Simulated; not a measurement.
# F12CdSn2Zn, PBE: a self-consistent calculation at fixed positions

Program: an electronic-structure code (development build), plane waves with its own PAW datasets. The cell is a stack of two films. It was generated, and needn't be a real material.

## Input

Lengths are in Å, energies in eV and positions fractional. Keys for the starting density, mixing and convergence are left out.

```yaml
crystal:
  lattice:
    - [5.343577, -0.025194, 0.030697]
    - [-2.649199, -4.872956, 0.003114]
    - [0.055907, -0.037504, 9.840311]
  atoms:
    - { symbol: F, position: [0.367281, 0.858687, 0.439116] }
    - { symbol: F, position: [0.582953, 0.452698, 0.432392] }
    - { symbol: F, position: [0.980749, 0.236666, 0.441683] }
    - { symbol: F, position: [0.24919, 0.168718, 0.18674] }
    - { symbol: F, position: [0.028642, 0.60324, 0.18738] }
    - { symbol: F, position: [0.660376, 0.794669, 0.192146] }
    - { symbol: Cd, position: [0.643163, 0.179531, 0.059744] }
    - { symbol: Sn, position: [0.308672, 0.527417, 0.312143] }
    - { symbol: Zn, position: [0.295814, 0.571323, 0.598021] }
    - { symbol: F, position: [0.031645, 0.44252, 0.814841] }
    - { symbol: F, position: [0.561698, 0.522559, 0.904409] }
    - { symbol: F, position: [0.576214, 0.332685, 0.630288] }
    - { symbol: F, position: [0.183101, 0.9635, 0.823067] }
    - { symbol: F, position: [0.681062, 0.913807, 0.734954] }
    - { symbol: F, position: [0.020939, 0.79072, 0.557186] }
    - { symbol: Sn, position: [0.614339, 0.206873, 0.820834] }
kpoints:
  mp_grid: { grid: [4, 4, 2], shift: [0.0, 0.0, 0.0] }
magnetization:
  spin_polarized: false
scf:
  occupations: { method: fermi_dirac, width: 0.0635 }
  lower_state_search: "off"
hamiltonian:
  pseudopotentials: { kind: paw }
  xc: pbe
basis:
  ecutwfc: 420
```

## Result

- Free energy: -33315.7444 eV per cell, -2082.2340 eV per atom (its zero depends on the PAW datasets)
- Energy extrapolated to zero smearing: -33315.6828 eV per cell
- Valence electrons: 144
- k-points at the start of the run: 20
- Spin: not polarised

Electrons near each atom are the smooth valence density's integral over a sphere (radii in Å: F 0.96, Cd 1.40, Sn 1.40, Zn 1.40). The spheres may overlap, only waves up to 11 Å⁻¹ are summed, and the values aren't ionic charges.

| Atom | Electrons |
|---|---|
| F 1 | 6.61 |
| F 2 | 6.62 |
| F 3 | 6.60 |
| F 4 | 6.61 |
| F 5 | 6.61 |
| F 6 | 6.62 |
| Cd 7 | 18.50 |
| Sn 8 | 12.15 |
| Zn 9 | 10.61 |
| F 10 | 6.67 |
| F 11 | 6.62 |
| F 12 | 6.66 |
| F 13 | 6.61 |
| F 14 | 6.65 |
| F 15 | 6.45 |
| Sn 16 | 12.70 |

Long-wave Fourier components of the smooth valence density, as its integral over the cell times exp(-iG·r), in electrons:

| h k l | d, Å | Re | Im |
|---|---|---|---|
| 0 0 1 | 9.840 | -2.68 | 3.04 |
| 0 0 2 | 4.920 | -6.81 | -0.60 |
| 0 1 0 | 4.885 | -13.3 | -14.0 |
| 1 0 0 | 4.706 | -24.3 | 0.92 |
| 1 -1 0 | 4.670 | -18.5 | 0.35 |
| 0 1 1 | 4.389 | 19.6 | -13.6 |
| 0 1 -1 | 4.363 | 10.4 | -24.4 |
| 1 0 1 | 4.268 | -17.0 | 20.1 |
| 1 -1 1 | 4.229 | -0.90 | -19.9 |
| 1 0 -1 | 4.223 | 1.63 | 24.6 |
| 1 -1 -1 | 4.208 | -22.0 | -5.90 |
| 0 1 2 | 3.480 | 4.45 | -13.0 |
| 0 1 -2 | 3.454 | -3.40 | -0.90 |
| 1 0 2 | 3.424 | 0.91 | 6.25 |

This state isn't known to be the ground state.
